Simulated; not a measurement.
# Co12Tb, LDA: a self-consistent calculation at fixed positions

Program: an electronic-structure code (development build), plane waves with its own PAW datasets. The cell is a slab in vacuum. It was generated, and needn't be a real material.

## Input

Lengths are in Å, energies in eV and positions fractional. Keys for the starting density, mixing and convergence are left out.

```yaml
crystal:
  lattice:
    - [6.120651, 0.0, 0.0]
    - [-0.819949, 6.073636, 0.0]
    - [0.0, 0.0, 12.200278]
  atoms:
    - { symbol: Co, position: [0.017753, 0.56859, 0.30415] }
    - { symbol: Co, position: [0.403265, 0.622591, 0.229642] }
    - { symbol: Co, position: [0.449748, 0.018873, 0.307134] }
    - { symbol: Co, position: [0.817876, 0.189724, 0.050734] }
    - { symbol: Tb, position: [0.109293, 0.91461, 0.138634] }
    - { symbol: Co, position: [0.228183, 0.291547, 0.299951] }
    - { symbol: Co, position: [0.729304, 0.783802, 0.305563] }
    - { symbol: Co, position: [0.114281, 0.415424, 0.140427] }
    - { symbol: Co, position: [0.608389, 0.903451, 0.13751] }
    - { symbol: Co, position: [0.487209, 0.275626, 0.138427] }
    - { symbol: Co, position: [0.843025, 0.168501, 0.256457] }
    - { symbol: Co, position: [0.75165, 0.544174, 0.139167] }
    - { symbol: Co, position: [0.376022, 0.622968, 0.026837] }
kpoints:
  mp_grid: { grid: [3, 3, 1], shift: [0.0, 0.5, 0.0] }
magnetization:
  spin_polarized: false
scf:
  occupations: { method: fermi_dirac }
  lower_state_search: "off"
hamiltonian:
  pseudopotentials: { kind: paw }
  xc: lda
basis:
  ecutwfc: 420
```

## Result

- Free energy: -70464.7510 eV per cell, -5420.3655 eV per atom (its zero depends on the PAW datasets)
- Energy extrapolated to zero smearing: -70463.6822 eV per cell
- Valence electrons: 223
- k-points at the start of the run: 5
- Spin: not polarised

Electrons near each atom are the smooth valence density's integral over a sphere (radii in Å: Co 1.39, Tb 1.40). The spheres may overlap, only waves up to 11 Å⁻¹ are summed, and the values aren't ionic charges.

| Atom | Electrons |
|---|---|
| Co 1 | 16.62 |
| Co 2 | 17.02 |
| Co 3 | 16.54 |
| Co 4 | 16.51 |
| Tb 5 | 16.93 |
| Co 6 | 16.80 |
| Co 7 | 16.64 |
| Co 8 | 17.03 |
| Co 9 | 16.96 |
| Co 10 | 16.83 |
| Co 11 | 16.61 |
| Co 12 | 16.81 |
| Co 13 | 16.29 |

Long-wave Fourier components of the smooth valence density, as its integral over the cell times exp(-iG·r), in electrons:

| h k l | d, Å | Re | Im |
|---|---|---|---|
| 0 0 1 | 12.200 | 65.9 | -169 |
| 0 0 2 | 6.100 | -65.8 | -55.9 |
| 0 1 0 | 6.074 | -12.5 | -3.34 |
| 1 0 0 | 6.066 | -11.2 | 4.39 |
| 0 1 1 | 5.437 | -12.8 | 2.24 |
| 0 1 -1 | 5.437 | -7.67 | -10.7 |
| 1 0 1 | 5.431 | -5.82 | 10.6 |
| 1 0 -1 | 5.431 | -12.0 | -0.16 |
| 1 -1 0 | 4.611 | -10.0 | 38.4 |
| 1 -1 1 | 4.314 | 16.2 | 20.6 |
| 1 -1 -1 | 4.314 | -28.0 | 12.6 |
| 0 1 2 | 4.304 | -7.76 | 7.79 |
| 0 1 -2 | 4.304 | 5.31 | -9.54 |
| 1 0 2 | 4.301 | 5.97 | 8.82 |

This state isn't known to be the ground state.
